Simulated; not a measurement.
# Lu2Ir4Si4, a composed functional: a self-consistent calculation at fixed positions

Program: an electronic-structure code (development build), plane waves with its own PAW datasets. The cell is a known structure type with other elements put in, at an estimated volume. It was generated, and needn't be a real material.

## Input

Lengths are in Å, energies in eV and positions fractional. Keys for the starting density, mixing and convergence are left out.

```yaml
crystal:
  lattice:
    - [4.0570968, 0.0, 0.0]
    - [0.0, 4.0570968, 0.0]
    - [0.0, 0.0, 9.73762899]
  atoms:
    - { symbol: Lu, position: [0.25, 0.25, 0.7474] }
    - { symbol: Lu, position: [0.75, 0.75, 0.2526] }
    - { symbol: Ir, position: [0.25, 0.25, 0.3724] }
    - { symbol: Ir, position: [0.75, 0.75, 0.6276] }
    - { symbol: Si, position: [0.75, 0.25, 0.5] }
    - { symbol: Si, position: [0.25, 0.75, 0.5] }
    - { symbol: Si, position: [0.25, 0.25, 0.1328] }
    - { symbol: Si, position: [0.75, 0.75, 0.8672] }
    - { symbol: Ir, position: [0.75, 0.25, 0.0] }
    - { symbol: Ir, position: [0.25, 0.75, 0.0] }
kpoints:
  mp_grid: { grid: [5, 5, 2], shift: [0.0, 0.0, 0.5] }
magnetization:
  spin_polarized: false
scf:
  occupations: { method: fermi_dirac }
  lower_state_search: "off"
hamiltonian:
  pseudopotentials: { kind: paw }
  xc: { exchange: { slater: 0.17, b88: 0.83 }, correlation: lda }
basis:
  ecutwfc: 420
```

## Result

- Free energy: -80154.1519 eV per cell, -8015.4152 eV per atom (its zero depends on the PAW datasets)
- Energy extrapolated to zero smearing: -80154.0684 eV per cell
- Valence electrons: 134
- k-points at the start of the run: 6
- Spin: not polarised

Electrons near each atom are the smooth valence density's integral over a sphere (radii in Å: Lu 1.40, Ir 1.40, Si 1.40). The spheres may overlap, only waves up to 11 Å⁻¹ are summed, and the values aren't ionic charges.

| Atom | Electrons |
|---|---|
| Lu 1 | 22.88 |
| Lu 2 | 22.88 |
| Ir 3 | 16.57 |
| Ir 4 | 16.57 |
| Si 5 | 4.08 |
| Si 6 | 4.08 |
| Si 7 | 4.24 |
| Si 8 | 4.24 |
| Ir 9 | 16.34 |
| Ir 10 | 16.34 |

Long-wave Fourier components of the smooth valence density, as the integral over the cell of the density times exp(-iG·r), in electrons:

| h k l | d, Å | Re | Im |
|---|---|---|---|
| 0 0 1 | 9.738 | 6.69 | 0.00 |
| 0 0 2 | 4.869 | -11.2 | 0.00 |
| 0 1 1 | 3.745 | 18.5 | 0.00 |
| 0 1 -1 | 3.745 | -18.5 | 0.00 |
| 1 0 1 | 3.745 | 18.5 | 0.00 |
| 1 0 -1 | 3.745 | -18.5 | 0.00 |
| 0 0 3 | 3.246 | 34.4 | 0.00 |
| 0 1 2 | 3.117 | 17.2 | 0.00 |
| 0 1 -2 | 3.117 | -17.2 | 0.00 |
| 1 0 2 | 3.117 | 17.2 | 0.00 |
| 1 0 -2 | 3.117 | -17.2 | 0.00 |
| 1 1 0 | 2.869 | -33.4 | 0.00 |
| 1 -1 0 | 2.869 | 33.4 | 0.00 |
| 1 1 1 | 2.752 | 28.7 | 0.00 |

This state isn't known to be the ground state.
